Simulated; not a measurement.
# Ni2Tl2Ba2, LDA +U: a self-consistent calculation at fixed positions

Program: an electronic-structure code (development build), plane waves with its own PAW datasets. The cell is a known structure type with other elements put in, then strained and with its atoms displaced. It was generated, and needn't be a real material.

## Input

Lengths are in Å, energies in eV and positions fractional. Keys for the starting density, mixing and convergence are left out.

```yaml
crystal:
  lattice:
    - [4.789427, 0.106678, 0.064416]
    - [-2.302327, 4.043046, -0.016581]
    - [0.128641, 0.036036, 9.539388]
  atoms:
    - { symbol: Ni, position: [0.386779, 0.669431, 0.760628] }
    - { symbol: Ni, position: [0.641222, 0.358724, 0.26469] }
    - { symbol: Tl, position: [0.282904, 0.654509, 0.273164] }
    - { symbol: Tl, position: [0.667961, 0.326877, 0.742248] }
    - { symbol: Ba, position: [0.004306, 0.943066, 0.00542] }
    - { symbol: Ba, position: [0.923764, 0.071218, 0.54896] }
kpoints:
  mp_grid: { grid: [4, 5, 2], shift: [0.0, 0.5, 0.5] }
magnetization:
  spin_polarized: false
scf:
  occupations: { method: fermi_dirac }
  lower_state_search: "off"
hamiltonian:
  pseudopotentials: { kind: paw }
  xc: lda
  hubbard:
    projectors: all-electron-ortho-atomic
    sites: [{ species: Ni, l: d, u_eff: 6.86 }]
basis:
  ecutwfc: 420
```

## Result

- Free energy: -45392.9845 eV per cell, -7565.4974 eV per atom (its zero depends on the PAW datasets)
- Energy extrapolated to zero smearing: -45392.9199 eV per cell
- Valence electrons: 82
- k-points at the start of the run: 20
- Spin: not polarised

Electrons near each atom are the smooth valence density's integral over a sphere (radii in Å: Ni 1.38, Tl 1.40, Ba 1.40). The spheres may overlap, only waves up to 11 Å⁻¹ are summed, and the values aren't ionic charges.

| Atom | Electrons |
|---|---|
| Ni 1 | 17.57 |
| Ni 2 | 17.44 |
| Tl 3 | 11.31 |
| Tl 4 | 11.47 |
| Ba 5 | 7.31 |
| Ba 6 | 7.41 |

Eigenvalues of the Hubbard occupation matrices (for one spin):

- Ni 1 3d: 0.91 0.93 0.93 0.94 0.96
- Ni 2 3d: 0.92 0.93 0.93 0.94 0.94

Long-wave Fourier components of the smooth valence density, as its integral over the cell times exp(-iG·r), in electrons:

| h k l | d, Å | Re | Im |
|---|---|---|---|
| 0 0 1 | 9.537 | -2.42 | 2.51 |
| 0 0 2 | 4.768 | -40.1 | 2.99 |
| 1 0 0 | 4.214 | -17.8 | 3.37 |
| 0 1 0 | 4.093 | -16.8 | 0.53 |
| 1 -1 0 | 4.053 | -9.30 | 1.18 |
| 1 0 1 | 3.893 | 6.38 | -6.51 |
| 1 0 -1 | 3.816 | -3.84 | 0.08 |
| 0 1 1 | 3.771 | -8.07 | 9.15 |
| 1 -1 1 | 3.756 | -14.8 | -1.74 |
| 0 1 -1 | 3.752 | 11.4 | 0.81 |
| 1 -1 -1 | 3.704 | 20.3 | -5.38 |
| 1 0 2 | 3.200 | 34.0 | -5.13 |
| 0 0 3 | 3.179 | 6.67 | 1.77 |
| 1 -1 2 | 3.118 | 19.6 | -1.53 |

This state isn't known to be the ground state.
